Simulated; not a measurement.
# S2PtRb2, r2SCAN: a self-consistent calculation at fixed positions

Program: an electronic-structure code (development build), plane waves with its own PAW datasets. The cell matches entry 1534324 of the Crystallography Open Database, at 1.030 times its volume per atom.

## Input

Lengths are in Å, energies in eV and positions fractional. Keys for the starting density, mixing and convergence are left out.

```yaml
crystal:
  lattice:
    - [-4.98386645, 3.70129089, 1.83802167]
    - [4.98386645, -3.70129089, 1.83802167]
    - [4.98386645, 3.70129089, -1.83802167]
  atoms:
    - { symbol: S, position: [0.705, 0.5, 0.205] }
    - { symbol: S, position: [0.295, 0.5, 0.795] }
    - { symbol: Pt, position: [0.0, 0.0, 0.0] }
    - { symbol: Rb, position: [0.5, 0.185, 0.685] }
    - { symbol: Rb, position: [0.5, 0.815, 0.315] }
kpoints:
  mp_grid: { grid: [6, 5, 3], shift: [0.5, 0.5, 0.0] }
magnetization:
  spin_polarized: false
scf:
  occupations: { method: fermi_dirac, width: 0.0993 }
  lower_state_search: "off"
hamiltonian:
  pseudopotentials: { kind: paw }
  xc: r2scan
basis:
  ecutwfc: 500
```

## Result

- Free energy: -20909.8880 eV per cell, -4181.9776 eV per atom (its zero depends on the PAW datasets)
- Energy extrapolated to zero smearing: -20909.8879 eV per cell
- Valence electrons: 48
- k-points at the start of the run: 45
- Spin: not polarised

Electrons near each atom are the smooth valence density's integral over a sphere (radii in Å: S 1.32, Pt 1.40, Rb 1.40). The spheres may overlap, only waves up to 11 Å⁻¹ are summed, and the values aren't ionic charges.

| Atom | Electrons |
|---|---|
| S 1 | 5.43 |
| S 2 | 5.43 |
| Pt 3 | 17.13 |
| Rb 4 | 7.47 |
| Rb 5 | 7.47 |

Long-wave Fourier components of the smooth valence density, as its integral over the cell times exp(-iG·r), in electrons:

| h k l | d, Å | Re | Im |
|---|---|---|---|
| 0 0 1 | 5.943 | 12.9 | 0.00 |
| 1 -1 0 | 5.943 | 12.9 | 0.00 |
| 1 -1 -1 | 4.984 | 15.1 | 0.00 |
| 1 -1 1 | 3.701 | 17.1 | 0.00 |
| 0 1 0 | 3.449 | 9.45 | 0.00 |
| 1 0 -1 | 3.449 | 9.45 | 0.00 |
| 0 1 -1 | 3.292 | 0.89 | 0.00 |
| 1 0 0 | 3.292 | 0.89 | 0.00 |
| 1 -1 -2 | 3.031 | 20.1 | 0.00 |
| 2 -2 -1 | 3.031 | 20.1 | 0.00 |
| 0 0 2 | 2.971 | 0.72 | 0.00 |
| 2 -2 0 | 2.971 | 0.72 | 0.00 |
| 0 1 1 | 2.747 | 13.9 | 0.00 |
| 1 0 -2 | 2.747 | 13.9 | 0.00 |

This state isn't known to be the ground state.
